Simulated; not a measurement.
# O6Ba2MoMn, r2SCAN: a self-consistent calculation at fixed positions

Program: an electronic-structure code (development build), plane waves with its own PAW datasets. The cell is disordered. It was generated, and needn't be a real material.

## Input

Lengths are in Å, energies in eV and positions fractional. Keys for the starting density, mixing and convergence are left out.

```yaml
crystal:
  lattice:
    - [5.737662, 0.259689, 0.440133]
    - [0.330593, 5.475911, 0.159165]
    - [0.747566, -0.383286, 4.785807]
  atoms:
    - { symbol: O, position: [0.385026, 0.919011, 0.537607] }
    - { symbol: O, position: [0.030314, 0.234676, 0.506097] }
    - { symbol: O, position: [0.465479, 0.539315, 0.152583] }
    - { symbol: O, position: [0.147186, 0.308743, 0.166226] }
    - { symbol: O, position: [0.826314, 0.356153, 0.334401] }
    - { symbol: O, position: [0.575642, 0.794897, 0.725558] }
    - { symbol: Ba, position: [0.036249, 0.779245, 0.336338] }
    - { symbol: Ba, position: [0.397315, 0.381758, 0.660853] }
    - { symbol: Mo, position: [0.84098, 0.502577, 0.88005] }
    - { symbol: Mn, position: [0.78037, 0.026666, 0.915917] }
kpoints:
  mp_grid: { grid: [3, 4, 4], shift: [0.0, 0.5, 0.0] }
magnetization:
  spin_polarized: false
scf:
  occupations: { method: fermi_dirac, width: 0.1383 }
  lower_state_search: "off"
hamiltonian:
  pseudopotentials: { kind: paw }
  xc: r2scan
basis:
  ecutwfc: 500
```

## Result

- Free energy: -24196.0402 eV per cell, -2419.6040 eV per atom (its zero depends on the PAW datasets)
- Energy extrapolated to zero smearing: -24195.7338 eV per cell
- Valence electrons: 85
- k-points at the start of the run: 24
- Spin: not polarised

Electrons near each atom are the smooth valence density's integral over a sphere (radii in Å: O 0.95, Ba 1.40, Mo 1.40, Mn 1.40). The spheres may overlap, only waves up to 11 Å⁻¹ are summed, and the values aren't ionic charges.

| Atom | Electrons |
|---|---|
| O 1 | 5.46 |
| O 2 | 5.55 |
| O 3 | 5.53 |
| O 4 | 5.49 |
| O 5 | 5.51 |
| O 6 | 5.52 |
| Ba 7 | 7.50 |
| Ba 8 | 7.51 |
| Mo 9 | 12.42 |
| Mn 10 | 14.12 |

Long-wave Fourier components of the smooth valence density, as its integral over the cell times exp(-iG·r), in electrons:

| h k l | d, Å | Re | Im |
|---|---|---|---|
| 1 0 0 | 5.572 | 6.52 | 13.8 |
| 0 1 0 | 5.444 | -6.08 | -5.33 |
| 0 0 1 | 4.724 | 4.07 | 6.80 |
| 1 1 0 | 4.150 | -1.31 | -6.29 |
| 1 0 1 | 4.100 | -9.55 | 8.60 |
| 0 1 -1 | 3.693 | 1.05 | -6.46 |
| 1 -1 0 | 3.680 | -0.06 | 12.3 |
| 0 1 1 | 3.455 | -6.26 | 6.44 |
| 1 1 1 | 3.323 | -0.33 | 3.37 |
| 1 0 -1 | 3.252 | 12.9 | 21.8 |
| 1 -1 1 | 3.229 | 0.23 | 4.88 |
| 1 1 -1 | 2.946 | 1.82 | 16.9 |
| 2 0 0 | 2.786 | -1.69 | 12.3 |
| 0 2 0 | 2.722 | 7.97 | 10.1 |

This state isn't known to be the ground state.
